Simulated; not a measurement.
# I2Li2O4H8, r2SCAN: a self-consistent calculation at fixed positions

Program: an electronic-structure code (development build), plane waves with its own PAW datasets. The cell is strained, with displaced atoms. It was generated, and needn't be a real material.

## Input

Lengths are in Å, energies in eV and positions fractional. Keys for the starting density, mixing and convergence are left out.

```yaml
crystal:
  lattice:
    - [5.723394, 0.062108, 0.077775]
    - [2.874851, 6.349668, 0.122621]
    - [1.302321, 3.194493, 6.146242]
  atoms:
    - { symbol: I, position: [0.258718, 0.125481, 0.227818] }
    - { symbol: I, position: [0.756283, 0.866525, 0.777738] }
    - { symbol: Li, position: [0.298057, 0.411584, 0.473248] }
    - { symbol: Li, position: [0.710074, 0.592081, 0.515515] }
    - { symbol: O, position: [0.994297, 0.699032, 0.310317] }
    - { symbol: O, position: [0.018744, 0.288862, 0.697091] }
    - { symbol: O, position: [0.614956, 0.482162, 0.30868] }
    - { symbol: O, position: [0.396399, 0.510553, 0.696332] }
    - { symbol: H, position: [0.973262, 0.721969, 0.164647] }
    - { symbol: H, position: [0.023237, 0.286942, 0.834924] }
    - { symbol: H, position: [0.077539, 0.809444, 0.290929] }
    - { symbol: H, position: [0.927934, 0.187367, 0.70837] }
    - { symbol: H, position: [0.56612, 0.623591, 0.178603] }
    - { symbol: H, position: [0.428737, 0.370851, 0.820101] }
    - { symbol: H, position: [0.726534, 0.359023, 0.265913] }
    - { symbol: H, position: [0.279568, 0.632762, 0.737043] }
kpoints:
  mp_grid: { grid: [4, 3, 3], shift: [0.0, 0.5, 0.5] }
magnetization:
  spin_polarized: false
scf:
  occupations: { method: fermi_dirac }
  lower_state_search: "off"
hamiltonian:
  pseudopotentials: { kind: paw }
  xc: r2scan
basis:
  ecutwfc: 500
```

## Result

- Free energy: -17875.8410 eV per cell, -1117.2401 eV per atom (its zero depends on the PAW datasets)
- Energy extrapolated to zero smearing: -17875.8410 eV per cell
- Valence electrons: 72
- k-points at the start of the run: 19
- Spin: not polarised

Electrons near each atom are the smooth valence density's integral over a sphere (radii in Å: I 1.40, Li 1.40, O 0.95, H 0.66). The spheres may overlap, only waves up to 11 Å⁻¹ are summed, and the values aren't ionic charges.

| Atom | Electrons |
|---|---|
| I 1 | 15.13 |
| I 2 | 15.13 |
| Li 3 | 3.01 |
| Li 4 | 2.94 |
| O 5 | 6.00 |
| O 6 | 6.00 |
| O 7 | 6.07 |
| O 8 | 6.10 |
| H 9 | 1.00 |
| H 10 | 1.03 |
| H 11 | 0.94 |
| H 12 | 0.94 |
| H 13 | 1.18 |
| H 14 | 1.26 |
| H 15 | 1.01 |
| H 16 | 1.03 |

Long-wave Fourier components of the smooth valence density, as its integral over the cell times exp(-iG·r), in electrons:

| h k l | d, Å | Re | Im |
|---|---|---|---|
| 0 0 1 | 6.085 | -7.25 | -0.07 |
| 0 1 1 | 5.646 | 1.91 | 0.12 |
| 0 1 0 | 5.570 | -0.22 | 0.14 |
| 1 0 0 | 5.188 | 2.18 | -0.14 |
| 1 1 0 | 4.815 | -14.1 | 0.41 |
| 1 1 1 | 4.811 | -18.0 | 0.78 |
| 1 0 -1 | 3.977 | 17.0 | -0.67 |
| 1 0 1 | 3.920 | -16.6 | 1.29 |
| 0 1 2 | 3.440 | -16.5 | 0.01 |
| 1 2 1 | 3.414 | 0.30 | 0.08 |
| 0 1 -1 | 3.388 | 16.2 | 0.34 |
| 1 -1 -1 | 3.264 | 30.3 | -1.53 |
| 1 -1 0 | 3.233 | 23.5 | -1.39 |
| 1 1 -1 | 3.210 | 7.23 | -0.19 |

This state isn't known to be the ground state.
